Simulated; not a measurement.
# O2Sb4Ba4Mn4, PBE +U: a self-consistent calculation at fixed positions

Program: an electronic-structure code (development build), plane waves with its own PAW datasets. The cell is strained, with displaced atoms. It was generated, and needn't be a real material.

## Input

Lengths are in Å, energies in eV and positions fractional. Keys for the starting density, mixing and convergence are left out.

```yaml
crystal:
  lattice:
    - [4.613747, -0.10103, -0.005969]
    - [-2.394368, 4.157637, 0.048834]
    - [-0.025398, 0.225257, 19.923584]
  atoms:
    - { symbol: O, position: [0.338423, 0.677091, 0.75266] }
    - { symbol: O, position: [0.675827, 0.328559, 0.251291] }
    - { symbol: Sb, position: [0.336062, 0.667046, 0.390557] }
    - { symbol: Sb, position: [0.670877, 0.336179, 0.886286] }
    - { symbol: Sb, position: [0.334203, 0.666335, 0.112461] }
    - { symbol: Sb, position: [0.666623, 0.336649, 0.613244] }
    - { symbol: Ba, position: [0.990372, 0.993994, 0.249649] }
    - { symbol: Ba, position: [0.002803, 0.990652, 0.756055] }
    - { symbol: Ba, position: [0.991331, 0.992847, 0.000186] }
    - { symbol: Ba, position: [0.007366, 0.004233, 0.49957] }
    - { symbol: Mn, position: [0.324495, 0.66134, 0.647617] }
    - { symbol: Mn, position: [0.672121, 0.338481, 0.150198] }
    - { symbol: Mn, position: [0.335853, 0.66826, 0.84933] }
    - { symbol: Mn, position: [0.656858, 0.325529, 0.351813] }
kpoints:
  mp_grid: { grid: [5, 5, 1], shift: [0.0, 0.0, 0.5] }
magnetization:
  spin_polarized: true
scf:
  occupations: { method: gaussian, width: 0.0582 }
hamiltonian:
  pseudopotentials: { kind: paw }
  xc: pbe
  hubbard:
    projectors: all-electron-ortho-atomic
    sites: [{ species: Mn, l: d, u_eff: 4.93 }]
basis:
  ecutwfc: 420
```

## Result

- Free energy: -66470.5858 eV per cell, -4747.8990 eV per atom (its zero depends on the PAW datasets)
- Energy extrapolated to zero smearing: -66470.5858 eV per cell
- Valence electrons: 172
- k-points at the start of the run: 13
- Spin: collinear
- Total spin moment of the cell: about 0.0 μB

Electrons near each atom are the smooth valence density's integral over a sphere (radii in Å: O 0.95, Sb 1.40, Ba 1.40, Mn 1.40). The spheres may overlap, only waves up to 11 Å⁻¹ are summed, and the values aren't ionic charges. The spin moments are the program's own, from other spheres that don't overlap.

| Atom | Electrons | Spin moment, μB |
|---|---|---|
| O 1 | 5.70 | -0.02 |
| O 2 | 5.69 | 0.00 |
| Sb 3 | 13.28 | 0.04 |
| Sb 4 | 13.29 | 0.03 |
| Sb 5 | 13.29 | -0.03 |
| Sb 6 | 13.29 | -0.04 |
| Ba 7 | 7.41 | 0.00 |
| Ba 8 | 7.42 | -0.01 |
| Ba 9 | 7.36 | 0.00 |
| Ba 10 | 7.37 | 0.00 |
| Mn 11 | 13.98 | 4.03 |
| Mn 12 | 14.07 | 3.92 |
| Mn 13 | 14.22 | -3.78 |
| Mn 14 | 14.06 | -3.91 |

Long-wave Fourier components of the smooth valence density, as its integral over the cell times exp(-iG·r), in electrons:

| h k l | d, Å | Re | Im |
|---|---|---|---|
| 0 0 1 | 19.920 | -0.15 | 0.32 |
| 0 0 2 | 9.960 | -19.8 | 0.82 |
| 0 0 3 | 6.640 | -2.27 | -0.66 |
| 0 0 4 | 4.980 | -51.4 | -0.98 |
| 0 1 0 | 4.103 | -30.1 | 0.70 |
| 1 -1 0 | 4.096 | -30.4 | -0.29 |
| 0 1 1 | 4.037 | -17.6 | 0.20 |
| 1 -1 -1 | 4.022 | 16.6 | 0.56 |
| 1 -1 1 | 4.002 | -16.1 | 0.13 |
| 0 1 -1 | 4.001 | 18.0 | 1.33 |
| 0 0 5 | 3.984 | 3.57 | -1.79 |
| 1 0 0 | 3.948 | -29.8 | 0.35 |
| 1 0 1 | 3.879 | 18.6 | 1.45 |
| 1 0 -1 | 3.865 | -17.0 | 0.89 |

This state isn't known to be the ground state.
